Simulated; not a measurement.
# Zr2Br8, LDA: a self-consistent calculation at fixed positions

Program: an electronic-structure code (development build), plane waves with its own PAW datasets. The cell is a known structure type with other elements put in, at an estimated volume. It was generated, and needn't be a real material.

## Input

Lengths are in Å, energies in eV and positions fractional. Keys for the starting density, mixing and convergence are left out.

```yaml
crystal:
  lattice:
    - [-4.284575, 4.284575, 3.866757]
    - [4.284575, -4.284575, 3.866757]
    - [4.284575, 4.284575, -3.866757]
  atoms:
    - { symbol: Zr, position: [0.0, 0.0, 0.0] }
    - { symbol: Zr, position: [0.75, 0.25, 0.5] }
    - { symbol: Br, position: [0.196, 0.916, 0.28] }
    - { symbol: Br, position: [0.666, 0.886, 0.22] }
    - { symbol: Br, position: [0.636, 0.916, 0.72] }
    - { symbol: Br, position: [0.666, 0.446, 0.78] }
    - { symbol: Br, position: [0.554, 0.334, 0.22] }
    - { symbol: Br, position: [0.084, 0.804, 0.72] }
    - { symbol: Br, position: [0.114, 0.334, 0.78] }
    - { symbol: Br, position: [0.084, 0.364, 0.28] }
kpoints:
  mp_grid: { grid: [3, 3, 3], shift: [0.5, 0.5, 0.5] }
magnetization:
  spin_polarized: false
scf:
  occupations: { method: fermi_dirac }
  lower_state_search: "off"
hamiltonian:
  pseudopotentials: { kind: paw }
  xc: lda
basis:
  ecutwfc: 420
```

## Result

- Free energy: -29717.7065 eV per cell, -2971.7707 eV per atom (its zero depends on the PAW datasets)
- Energy extrapolated to zero smearing: -29717.7065 eV per cell
- Valence electrons: 80
- k-points at the start of the run: 6
- Spin: not polarised

Electrons near each atom are the smooth valence density's integral over a sphere (radii in Å: Zr 1.40, Br 1.40). The spheres may overlap, only waves up to 11 Å⁻¹ are summed, and the values aren't ionic charges.

| Atom | Electrons |
|---|---|
| Zr 1 | 10.07 |
| Zr 2 | 10.07 |
| Br 3 | 6.12 |
| Br 4 | 6.12 |
| Br 5 | 6.12 |
| Br 6 | 6.12 |
| Br 7 | 6.12 |
| Br 8 | 6.12 |
| Br 9 | 6.12 |
| Br 10 | 6.12 |

Long-wave Fourier components of the smooth valence density, as the integral over the cell of the density times exp(-iG·r), in electrons:

| h k l | d, Å | Re | Im |
|---|---|---|---|
| 1 0 -1 | 5.741 | 10.5 | -10.5 |
| 0 1 0 | 5.741 | 10.5 | -10.5 |
| 0 1 -1 | 5.741 | 10.5 | 10.5 |
| 1 0 0 | 5.741 | 10.5 | 10.5 |
| 1 -1 -1 | 4.285 | 16.8 | 0.00 |
| 1 -1 1 | 4.285 | 16.8 | 0.00 |
| 1 0 -2 | 3.434 | 2.50 | 2.50 |
| 1 -2 0 | 3.434 | 2.50 | -2.50 |
| 2 -1 -1 | 3.434 | 2.50 | 2.50 |
| 0 1 1 | 3.434 | 2.50 | 2.50 |
| 0 1 -2 | 3.434 | 2.50 | -2.50 |
| 1 0 1 | 3.434 | 2.50 | -2.50 |
| 1 -2 1 | 3.434 | 2.50 | 2.50 |
| 2 -1 0 | 3.434 | 2.50 | -2.50 |

This state isn't known to be the ground state.
